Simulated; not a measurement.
# F8K2Au2, r2SCAN: a self-consistent calculation at fixed positions

Program: an electronic-structure code (development build), plane waves with its own PAW datasets. The cell is strained, with displaced atoms. It was generated, and needn't be a real material.

## Input

Lengths are in Å, energies in eV and positions fractional. Keys for the starting density, mixing and convergence are left out.

```yaml
crystal:
  lattice:
    - [0.005469, 6.023158, -0.002592]
    - [6.012062, 0.005469, 0.003054]
    - [3.005865, 3.016776, -5.710213]
  atoms:
    - { symbol: F, position: [0.819836, 0.288338, 0.766489] }
    - { symbol: F, position: [0.284941, 0.461263, 0.751741] }
    - { symbol: F, position: [0.438533, 0.912285, 0.785523] }
    - { symbol: F, position: [0.948186, 0.785431, 0.755352] }
    - { symbol: F, position: [0.702789, 0.565719, 0.250301] }
    - { symbol: F, position: [0.217973, 0.709027, 0.227027] }
    - { symbol: F, position: [0.053262, 0.202894, 0.223836] }
    - { symbol: F, position: [0.531566, 0.037923, 0.260706] }
    - { symbol: K, position: [0.243956, 0.2675, 0.492201] }
    - { symbol: K, position: [0.754371, 0.760756, 0.492182] }
    - { symbol: Au, position: [0.505838, 0.979539, 0.997975] }
    - { symbol: Au, position: [0.974702, 0.488949, 0.061675] }
kpoints:
  mp_grid: { grid: [4, 4, 3], shift: [0.0, 0.0, 0.5] }
magnetization:
  spin_polarized: false
scf:
  occupations: { method: fermi_dirac, width: 0.0372 }
  lower_state_search: "off"
hamiltonian:
  pseudopotentials: { kind: paw }
  xc: r2scan
basis:
  ecutwfc: 500
```

## Result

- Free energy: -35887.4776 eV per cell, -2990.6231 eV per atom (its zero depends on the PAW datasets)
- Energy extrapolated to zero smearing: -35887.4776 eV per cell
- Valence electrons: 112
- k-points at the start of the run: 26
- Spin: not polarised

Electrons near each atom are the smooth valence density's integral over a sphere (radii in Å: F 0.96, K 1.40, Au 1.40). The spheres may overlap, only waves up to 11 Å⁻¹ are summed, and the values aren't ionic charges.

| Atom | Electrons |
|---|---|
| F 1 | 6.64 |
| F 2 | 6.61 |
| F 3 | 6.71 |
| F 4 | 6.62 |
| F 5 | 6.77 |
| F 6 | 6.72 |
| F 7 | 6.78 |
| F 8 | 6.65 |
| K 9 | 7.86 |
| K 10 | 7.86 |
| Au 11 | 17.90 |
| Au 12 | 18.13 |

Long-wave Fourier components of the smooth valence density, as the integral over the cell of the density times exp(-iG·r), in electrons:

| h k l | d, Å | Re | Im |
|---|---|---|---|
| 0 0 1 | 5.710 | 20.4 | -6.41 |
| 1 0 1 | 5.330 | -0.21 | -1.82 |
| 1 0 0 | 5.326 | 0.94 | 1.19 |
| 0 1 0 | 5.322 | -0.69 | 4.00 |
| 0 1 1 | 5.318 | 0.98 | 5.63 |
| 1 1 1 | 4.259 | -25.4 | -0.14 |
| 1 -1 0 | 4.251 | -26.7 | 5.21 |
| 1 1 0 | 3.414 | -36.8 | -6.29 |
| 1 1 2 | 3.414 | -33.3 | 4.63 |
| 1 -1 1 | 3.412 | -39.4 | 3.94 |
| 1 -1 -1 | 3.408 | -34.6 | -1.89 |
| 1 0 2 | 3.219 | -5.15 | -9.99 |
| 0 1 -1 | 3.218 | 2.57 | -2.36 |
| 1 0 -1 | 3.217 | -1.37 | 3.61 |

This state isn't known to be the ground state.
